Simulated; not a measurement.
# Sr2Ag2As2, a composed functional: a self-consistent calculation at fixed positions

Program: an electronic-structure code (development build), plane waves with its own PAW datasets. The cell is strained, with displaced atoms. It was generated, and needn't be a real material.

## Input

Lengths are in Å, energies in eV and positions fractional. Keys for the starting density, mixing and convergence are left out.

```yaml
crystal:
  lattice:
    - [4.464166, -0.090186, 0.066652]
    - [-2.310187, 3.861763, -0.068316]
    - [0.122016, -0.073964, 8.04155]
  atoms:
    - { symbol: Sr, position: [0.987529, 0.96334, 0.012672] }
    - { symbol: Sr, position: [0.006017, 0.959767, 0.462662] }
    - { symbol: Ag, position: [0.349065, 0.663592, 0.758285] }
    - { symbol: Ag, position: [0.646277, 0.306618, 0.239576] }
    - { symbol: As, position: [0.291959, 0.657403, 0.26411] }
    - { symbol: As, position: [0.643913, 0.335472, 0.740453] }
kpoints:
  mp_grid: { grid: [5, 5, 3], shift: [0.5, 0.5, 0.0] }
magnetization:
  spin_polarized: false
scf:
  occupations: { method: fermi_dirac }
  lower_state_search: "off"
hamiltonian:
  pseudopotentials: { kind: paw }
  xc: { exchange: r2scan, correlation: pbesol }
basis:
  ecutwfc: 500
```

## Result

- Free energy: -32093.7092 eV per cell, -5348.9515 eV per atom (its zero depends on the PAW datasets)
- Energy extrapolated to zero smearing: -32093.7047 eV per cell
- Valence electrons: 88
- k-points at the start of the run: 38
- Spin: not polarised

Electrons near each atom are the smooth valence density's integral over a sphere (radii in Å: Sr 1.40, Ag 1.40, As 1.40). The spheres may overlap, only waves up to 11 Å⁻¹ are summed, and the values aren't ionic charges.

| Atom | Electrons |
|---|---|
| Sr 1 | 8.07 |
| Sr 2 | 8.12 |
| Ag 3 | 18.23 |
| Ag 4 | 18.32 |
| As 5 | 14.43 |
| As 6 | 14.25 |

Long-wave Fourier components of the smooth valence density, as the integral over the cell of the density times exp(-iG·r), in electrons:

| h k l | d, Å | Re | Im |
|---|---|---|---|
| 0 0 1 | 8.038 | 0.19 | -2.57 |
| 0 0 2 | 4.019 | -41.7 | 2.12 |
| 1 -1 0 | 3.919 | -14.1 | -3.75 |
| 0 1 0 | 3.814 | -13.6 | 1.41 |
| 1 0 0 | 3.784 | -15.9 | -2.15 |
| 1 -1 1 | 3.572 | -5.95 | 4.19 |
| 1 -1 -1 | 3.475 | 6.72 | -3.20 |
| 0 1 -1 | 3.469 | 6.01 | 2.98 |
| 1 0 1 | 3.446 | 2.64 | -4.13 |
| 0 1 1 | 3.423 | -5.31 | -4.09 |
| 1 0 -1 | 3.402 | -3.03 | 6.43 |
| 1 -1 2 | 2.856 | 24.6 | -0.03 |
| 0 1 -2 | 2.791 | 33.3 | 2.33 |
| 1 0 2 | 2.778 | 35.2 | 3.81 |

This state isn't known to be the ground state.
